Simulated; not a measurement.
# Cs2Ho2Zn2Te6, PBE: a self-consistent calculation at fixed positions

Program: an electronic-structure code (development build), plane waves with its own PAW datasets. The cell is strained, with displaced atoms. It was generated, and needn't be a real material.

## Input

Lengths are in Å, energies in eV and positions fractional. Keys for the starting density, mixing and convergence are left out.

```yaml
crystal:
  lattice:
    - [4.384185, 0.085286, -0.045939]
    - [2.029155, -8.191802, 0.098298]
    - [0.121585, 0.167995, -11.308137]
  atoms:
    - { symbol: Cs, position: [0.781858, 0.536309, 0.736023] }
    - { symbol: Cs, position: [0.285796, 0.493193, 0.265951] }
    - { symbol: Ho, position: [0.001587, 0.001386, 0.026993] }
    - { symbol: Ho, position: [0.988124, 0.976455, 0.501995] }
    - { symbol: Zn, position: [0.50229, 0.078559, 0.705431] }
    - { symbol: Zn, position: [0.533812, 0.940176, 0.267889] }
    - { symbol: Te, position: [0.402992, 0.268065, 0.951011] }
    - { symbol: Te, position: [0.682255, 0.746607, 0.437364] }
    - { symbol: Te, position: [0.523686, 0.7611, 0.04157] }
    - { symbol: Te, position: [0.362966, 0.250589, 0.553829] }
    - { symbol: Te, position: [0.010576, 0.888074, 0.756676] }
    - { symbol: Te, position: [0.918558, 0.117636, 0.275495] }
kpoints:
  mp_grid: { grid: [4, 3, 2], shift: [0.5, 0.0, 0.0] }
magnetization:
  spin_polarized: false
scf:
  occupations: { method: fermi_dirac }
  lower_state_search: "off"
hamiltonian:
  pseudopotentials: { kind: paw }
  xc: pbe
basis:
  ecutwfc: 420
```

## Result

- Free energy: -82503.0908 eV per cell, -6875.2576 eV per atom (its zero depends on the PAW datasets)
- Energy extrapolated to zero smearing: -82502.3613 eV per cell
- Valence electrons: 180
- k-points at the start of the run: 12
- Spin: not polarised

Electrons near each atom are the smooth valence density's integral over a sphere (radii in Å: Cs 1.40, Ho 1.40, Zn 1.40, Te 1.40). The spheres may overlap, only waves up to 11 Å⁻¹ are summed, and the values aren't ionic charges.

| Atom | Electrons |
|---|---|
| Cs 1 | 6.70 |
| Cs 2 | 6.71 |
| Ho 3 | 18.96 |
| Ho 4 | 19.05 |
| Zn 5 | 11.43 |
| Zn 6 | 11.29 |
| Te 7 | 14.07 |
| Te 8 | 14.33 |
| Te 9 | 14.19 |
| Te 10 | 14.29 |
| Te 11 | 14.24 |
| Te 12 | 14.31 |

Long-wave Fourier components of the smooth valence density, as the integral over the cell of the density times exp(-iG·r), in electrons:

| h k l | d, Å | Re | Im |
|---|---|---|---|
| 0 0 1 | 11.303 | -7.28 | -3.40 |
| 0 1 0 | 8.227 | 65.4 | 2.51 |
| 0 1 -1 | 6.745 | -10.7 | 4.14 |
| 0 1 1 | 6.562 | 2.54 | -3.43 |
| 0 0 2 | 5.651 | 20.1 | -2.02 |
| 0 1 -2 | 4.723 | 12.2 | 8.04 |
| 0 1 2 | 4.596 | 3.17 | -5.05 |
| 1 0 0 | 4.275 | 1.09 | 5.17 |
| 1 1 0 | 4.193 | 5.97 | 12.7 |
| 0 2 0 | 4.114 | 9.14 | 5.08 |
| 1 0 1 | 4.035 | 2.29 | -8.14 |
| 1 0 -1 | 3.963 | -14.8 | -9.25 |
| 1 1 1 | 3.947 | -4.91 | -13.7 |
| 1 1 -1 | 3.916 | 29.5 | -2.41 |

This state isn't known to be the ground state. Spin polarisation was switched off, and a magnetic state may lie much lower.
